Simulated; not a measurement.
# RhLiO2, r2SCAN: a self-consistent calculation at fixed positions

Program: an electronic-structure code (development build), plane waves with its own PAW datasets. The cell is strained, with displaced atoms. It was generated, and needn't be a real material.

## Input

Lengths are in Å, energies in eV and positions fractional. Keys for the starting density, mixing and convergence are left out.

```yaml
crystal:
  lattice:
    - [3.073347, -0.018911, 0.008449]
    - [-1.553051, 2.671696, -0.000625]
    - [-1.528796, 0.90343, 4.825156]
  atoms:
    - { symbol: Rh, position: [0.995465, 0.011954, 0.990733] }
    - { symbol: Li, position: [0.556071, 0.501777, 0.514232] }
    - { symbol: O, position: [0.253206, 0.759496, 0.736579] }
    - { symbol: O, position: [0.73347, 0.243107, 0.232154] }
kpoints:
  mp_grid: { grid: [7, 7, 4], shift: [0.5, 0.0, 0.0] }
magnetization:
  spin_polarized: false
scf:
  occupations: { method: gaussian, width: 0.1309 }
  lower_state_search: "off"
hamiltonian:
  pseudopotentials: { kind: paw }
  xc: r2scan
basis:
  ecutwfc: 500
```

## Result

- Free energy: -7757.7860 eV per cell, -1939.4465 eV per atom (its zero depends on the PAW datasets)
- Energy extrapolated to zero smearing: -7757.7860 eV per cell
- Valence electrons: 32
- k-points at the start of the run: 99
- Spin: not polarised

Electrons near each atom are the smooth valence density's integral over a sphere (radii in Å: Rh 1.40, Li 1.40, O 0.95). The spheres may overlap, only waves up to 11 Å⁻¹ are summed, and the values aren't ionic charges.

| Atom | Electrons |
|---|---|
| Rh 1 | 16.29 |
| Li 2 | 3.24 |
| O 3 | 5.66 |
| O 4 | 5.64 |

Long-wave Fourier components of the smooth valence density, as the integral over the cell of the density times exp(-iG·r), in electrons:

| h k l | d, Å | Re | Im |
|---|---|---|---|
| 0 0 1 | 4.828 | 11.6 | 1.04 |
| 1 -1 -1 | 2.630 | 7.74 | 0.88 |
| 0 1 0 | 2.617 | 8.07 | -0.67 |
| 1 0 0 | 2.607 | 7.25 | 0.84 |
| 1 -1 0 | 2.513 | 2.76 | -0.04 |
| 0 1 1 | 2.501 | 2.92 | -1.03 |
| 1 0 -1 | 2.482 | 2.82 | -0.28 |
| 0 0 2 | 2.414 | 2.88 | -0.77 |
| 1 -1 -2 | 2.148 | 15.4 | -1.30 |
| 1 0 1 | 2.143 | 15.2 | 0.89 |
| 0 1 -1 | 2.142 | 15.3 | -1.56 |
| 1 -1 1 | 1.969 | 5.06 | 1.67 |
| 0 1 2 | 1.963 | 4.68 | 0.47 |
| 1 0 -2 | 1.948 | 5.23 | -0.34 |

This state isn't known to be the ground state.
